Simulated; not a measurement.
# NbMg15S16, PBE +U: a self-consistent calculation at fixed positions

Program: an electronic-structure code (development build), plane waves with its own PAW datasets. The cell is a crystal's, with a point defect. It was generated, and needn't be a real material.

## Input

Lengths are in Å, energies in eV and positions fractional. Keys for the starting density, mixing and convergence are left out.

```yaml
crystal:
  lattice:
    - [-5.20684329, 5.20684329, 5.20684329]
    - [5.20684329, -5.20684329, 5.20684329]
    - [5.20684329, 5.20684329, -5.20684329]
  atoms:
    - { symbol: Nb, position: [0.0, 0.0, 0.0], spin: 1.0 }
    - { symbol: Mg, position: [0.0, 0.25, 0.75] }
    - { symbol: Mg, position: [0.0, 0.5, 0.5] }
    - { symbol: Mg, position: [0.0, 0.75, 0.25] }
    - { symbol: Mg, position: [0.25, 0.0, 0.75] }
    - { symbol: Mg, position: [0.25, 0.25, 0.5] }
    - { symbol: Mg, position: [0.25, 0.5, 0.25] }
    - { symbol: Mg, position: [0.25, 0.75, 0.0] }
    - { symbol: Mg, position: [0.5, 0.0, 0.5] }
    - { symbol: Mg, position: [0.5, 0.25, 0.25] }
    - { symbol: Mg, position: [0.5, 0.5, 0.0] }
    - { symbol: Mg, position: [0.5, 0.75, 0.75] }
    - { symbol: Mg, position: [0.75, 0.0, 0.25] }
    - { symbol: Mg, position: [0.75, 0.25, 0.0] }
    - { symbol: Mg, position: [0.75, 0.5, 0.75] }
    - { symbol: Mg, position: [0.75, 0.75, 0.5] }
    - { symbol: S, position: [0.5, 0.5, 0.5] }
    - { symbol: S, position: [0.5, 0.75, 0.25] }
    - { symbol: S, position: [0.5, 0.0, 0.0] }
    - { symbol: S, position: [0.5, 0.25, 0.75] }
    - { symbol: S, position: [0.75, 0.5, 0.25] }
    - { symbol: S, position: [0.75, 0.75, 0.0] }
    - { symbol: S, position: [0.75, 0.0, 0.75] }
    - { symbol: S, position: [0.75, 0.25, 0.5] }
    - { symbol: S, position: [0.0, 0.5, 0.0] }
    - { symbol: S, position: [0.0, 0.75, 0.75] }
    - { symbol: S, position: [0.0, 0.0, 0.5] }
    - { symbol: S, position: [0.0, 0.25, 0.25] }
    - { symbol: S, position: [0.25, 0.5, 0.75] }
    - { symbol: S, position: [0.25, 0.75, 0.5] }
    - { symbol: S, position: [0.25, 0.0, 0.25] }
    - { symbol: S, position: [0.25, 0.25, 0.0] }
kpoints:
  mp_grid: { grid: [3, 3, 3], shift: [0.0, 0.0, 0.0] }
magnetization:
  spin_polarized: true
scf:
  occupations: { method: fermi_dirac, width: 0.0847 }
hamiltonian:
  pseudopotentials: { kind: paw }
  xc: pbe
  hubbard:
    projectors: all-electron-ortho-atomic
    sites: [{ species: Nb, l: d, u_eff: 4.01 }]
basis:
  ecutwfc: 420
total_charge: 2
```

## Result

- Free energy: -47898.4689 eV per cell, -1496.8272 eV per atom (its zero depends on the PAW datasets)
- Energy extrapolated to zero smearing: -47898.4683 eV per cell
- Valence electrons: 257
- k-points at the start of the run: 14 (the crystal's symmetry wasn't imposed)
- Spin: collinear

Electrons near each atom are the smooth valence density's integral over a sphere (radii in Å: Nb 1.40, Mg 1.40, S 1.32). The spheres may overlap, only waves up to 11 Å⁻¹ are summed, and the values aren't ionic charges. The spin moments are the program's own, from other spheres that don't overlap.

| Atom | Electrons | Spin moment, μB |
|---|---|---|
| Nb 1 | 10.94 | 0.77 |
| Mg 2 | 8.96 | 0.00 |
| Mg 3 | 8.94 | 0.00 |
| Mg 4 | 8.96 | 0.00 |
| Mg 5 | 8.96 | 0.00 |
| Mg 6 | 8.96 | 0.00 |
| Mg 7 | 8.96 | 0.00 |
| Mg 8 | 8.96 | 0.00 |
| Mg 9 | 8.94 | 0.00 |
| Mg 10 | 8.96 | 0.00 |
| Mg 11 | 8.94 | 0.00 |
| Mg 12 | 8.96 | 0.00 |
| Mg 13 | 8.96 | 0.00 |
| Mg 14 | 8.96 | 0.00 |
| Mg 15 | 8.96 | 0.00 |
| Mg 16 | 8.96 | 0.00 |
| S 17 | 5.43 | 0.00 |
| S 18 | 5.43 | 0.00 |
| S 19 | 5.43 | 0.00 |
| S 20 | 5.43 | 0.00 |
| S 21 | 5.43 | 0.00 |
| S 22 | 5.45 | -0.01 |
| S 23 | 5.45 | -0.01 |
| S 24 | 5.43 | 0.00 |
| S 25 | 5.43 | 0.00 |
| S 26 | 5.45 | -0.01 |
| S 27 | 5.43 | 0.00 |
| S 28 | 5.45 | -0.01 |
| S 29 | 5.43 | 0.00 |
| S 30 | 5.43 | 0.00 |
| S 31 | 5.45 | -0.01 |
| S 32 | 5.45 | -0.01 |

Eigenvalues of the Hubbard occupation matrices (spin up; spin down):

- Nb 1 4d: 0.21 0.21 0.44 0.44 0.99; 0.12 0.16 0.16 0.39 0.39

Long-wave Fourier components of the smooth valence density, as its integral over the cell times exp(-iG·r), in electrons:

| h k l | d, Å | Re | Im |
|---|---|---|---|
| 0 0 1 | 7.364 | 2.01 | 0.00 |
| 0 1 0 | 7.364 | 2.00 | 0.00 |
| 0 1 -1 | 7.364 | 2.00 | 0.00 |
| 1 0 0 | 7.364 | 2.01 | 0.00 |
| 1 0 -1 | 7.364 | 2.01 | 0.00 |
| 1 -1 0 | 7.364 | 2.00 | 0.00 |
| 1 1 -1 | 5.207 | 1.19 | 0.00 |
| 1 -1 1 | 5.207 | 1.19 | 0.00 |
| 1 -1 -1 | 5.207 | 1.19 | 0.00 |
| 2 0 -1 | 4.251 | 1.03 | 0.00 |
| 2 -1 -1 | 4.251 | 0.99 | 0.00 |
| 0 1 1 | 4.251 | 0.99 | 0.00 |
| 0 1 -2 | 4.251 | 0.99 | 0.00 |
| 0 2 -1 | 4.251 | 0.96 | 0.00 |

This state isn't known to be the ground state.
